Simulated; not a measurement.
# Cr2Pb4O10, r2SCAN: a self-consistent calculation at fixed positions

Program: an electronic-structure code (development build), plane waves with its own PAW datasets. The cell is strained, with displaced atoms. It was generated, and needn't be a real material.

## Input

Lengths are in Å, energies in eV and positions fractional. Keys for the starting density, mixing and convergence are left out.

```yaml
crystal:
  lattice:
    - [-0.016744, 5.877116, -0.01039]
    - [7.258044, -2.959209, -0.045659]
    - [3.196161, 0.002842, -6.680626]
  atoms:
    - { symbol: Cr, position: [0.167072, 0.349702, 0.352444] }
    - { symbol: Cr, position: [0.832419, 0.653226, 0.659484] }
    - { symbol: Pb, position: [0.52562, 0.051744, 0.723154] }
    - { symbol: Pb, position: [0.467079, 0.949518, 0.260004] }
    - { symbol: O, position: [0.400125, 0.332545, 0.228604] }
    - { symbol: O, position: [0.063267, 0.66633, 0.779059] }
    - { symbol: O, position: [0.595424, 0.656788, 0.787617] }
    - { symbol: O, position: [0.919486, 0.328219, 0.224046] }
    - { symbol: O, position: [0.278835, 0.562706, 0.373514] }
    - { symbol: O, position: [0.708892, 0.426385, 0.635496] }
    - { symbol: O, position: [0.246684, 0.00499, 0.986955] }
    - { symbol: O, position: [0.755982, 0.994194, 0.001591] }
    - { symbol: Pb, position: [0.144264, 0.273045, 0.893564] }
    - { symbol: Pb, position: [0.844385, 0.701834, 0.101948] }
    - { symbol: O, position: [0.077241, 0.140556, 0.572474] }
    - { symbol: O, position: [0.941425, 0.86437, 0.414302] }
kpoints:
  mp_grid: { grid: [4, 3, 3], shift: [0.5, 0.0, 0.0] }
magnetization:
  spin_polarized: false
scf:
  occupations: { method: fermi_dirac }
  lower_state_search: "off"
hamiltonian:
  pseudopotentials: { kind: paw }
  xc: r2scan
basis:
  ecutwfc: 500
```

## Result

- Free energy: -60133.3447 eV per cell, -3758.3340 eV per atom (its zero depends on the PAW datasets)
- Energy extrapolated to zero smearing: -60133.3447 eV per cell
- Valence electrons: 144
- k-points at the start of the run: 18
- Spin: not polarised

Electrons near each atom are the smooth valence density's integral over a sphere (radii in Å: Cr 1.40, Pb 1.40, O 0.95). The spheres may overlap, only waves up to 11 Å⁻¹ are summed, and the values aren't ionic charges.

| Atom | Electrons |
|---|---|
| Cr 1 | 16.24 |
| Cr 2 | 15.96 |
| Pb 3 | 11.75 |
| Pb 4 | 11.76 |
| O 5 | 5.60 |
| O 6 | 5.70 |
| O 7 | 5.62 |
| O 8 | 5.60 |
| O 9 | 5.73 |
| O 10 | 5.62 |
| O 11 | 5.64 |
| O 12 | 5.62 |
| Pb 13 | 11.80 |
| Pb 14 | 11.72 |
| O 15 | 5.64 |
| O 16 | 5.54 |

Long-wave Fourier components of the smooth valence density, as its integral over the cell times exp(-iG·r), in electrons:

| h k l | d, Å | Re | Im |
|---|---|---|---|
| 0 0 1 | 6.658 | -0.49 | 0.70 |
| 0 1 0 | 6.518 | -0.32 | -1.17 |
| 0 1 1 | 6.212 | 4.16 | 2.01 |
| 1 -1 0 | 5.371 | 12.3 | -2.07 |
| 1 0 0 | 5.344 | 12.0 | -0.25 |
| 1 0 1 | 4.598 | -17.3 | 2.25 |
| 1 -1 -1 | 4.597 | -16.4 | -2.01 |
| 0 1 -1 | 3.884 | 18.4 | 1.37 |
| 1 -1 1 | 3.860 | 18.0 | 0.21 |
| 1 0 -1 | 3.839 | 13.8 | 1.91 |
| 0 1 2 | 3.691 | 25.1 | -1.17 |
| 1 -2 -1 | 3.679 | 5.63 | 2.04 |
| 1 1 1 | 3.663 | 2.05 | -2.80 |
| 0 2 1 | 3.619 | 33.0 | -3.19 |

This state isn't known to be the ground state.
